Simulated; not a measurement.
# Mn2Se2, r2SCAN: a self-consistent calculation at fixed positions

Program: an electronic-structure code (development build), plane waves with its own PAW datasets. The cell is a known structure type with other elements put in, at an estimated volume. It was generated, and needn't be a real material.

## Input

Lengths are in Å, energies in eV and positions fractional. Keys for the starting density, mixing and convergence are left out.

```yaml
crystal:
  lattice:
    - [5.56586134, 2.78293067, 2.78293067]
    - [2.78293067, 5.56586134, 2.78293067]
    - [2.78293067, 2.78293067, 5.56586134]
  atoms:
    - { symbol: Mn, position: [0.0, 0.0, 0.0], spin: 5.0 }
    - { symbol: Mn, position: [0.5, 0.5, 0.5], spin: -5.0 }
    - { symbol: Se, position: [0.25, 0.25, 0.25] }
    - { symbol: Se, position: [0.75, 0.75, 0.75] }
kpoints:
  mp_grid: { grid: [5, 5, 5], shift: [0.0, 0.0, 0.0] }
magnetization:
  spin_polarized: true
scf:
  occupations: { method: fermi_dirac, width: 0.0117 }
hamiltonian:
  pseudopotentials: { kind: paw }
  xc: r2scan
basis:
  ecutwfc: 500
```

## Result

- Free energy: -18767.7400 eV per cell, -4691.9350 eV per atom (its zero depends on the PAW datasets)
- Energy extrapolated to zero smearing: -18767.7400 eV per cell
- Valence electrons: 62
- k-points at the start of the run: 19
- Spin: collinear
- Total spin moment of the cell: about 0.0 μB

Electrons near each atom are the smooth valence density's integral over a sphere (radii in Å: Mn 1.40, Se 1.40). The spheres may overlap, only waves up to 11 Å⁻¹ are summed, and the values aren't ionic charges. The spin moments are the program's own, from other spheres that don't overlap.

| Atom | Electrons | Spin moment, μB |
|---|---|---|
| Mn 1 | 13.72 | 4.46 |
| Mn 2 | 13.72 | -4.46 |
| Se 3 | 15.11 | 0.00 |
| Se 4 | 15.11 | 0.00 |

Long-wave Fourier components of the smooth valence density, as its integral over the cell times exp(-iG·r), in electrons:

| h k l | d, Å | Re | Im |
|---|---|---|---|
| 1 0 1 | 3.213 | -1.47 | 0.00 |
| 1 1 0 | 3.213 | -1.47 | 0.00 |
| 0 1 1 | 3.213 | -1.47 | 0.00 |
| 2 2 2 | 3.213 | -1.46 | 0.00 |
| 1 1 2 | 2.783 | 40.4 | 0.00 |
| 1 2 1 | 2.783 | 40.4 | 0.00 |
| 2 1 1 | 2.783 | 40.4 | 0.00 |
| 3 2 3 | 1.968 | 30.2 | 0.00 |
| 0 1 -1 | 1.968 | 30.2 | 0.00 |
| 1 0 -1 | 1.968 | 30.2 | 0.00 |
| 1 -1 0 | 1.968 | 30.2 | 0.00 |
| 3 3 2 | 1.968 | 30.2 | 0.00 |
| 2 3 3 | 1.968 | 30.2 | 0.00 |
| 0 0 2 | 1.678 | -0.23 | 0.00 |

This state isn't known to be the ground state.
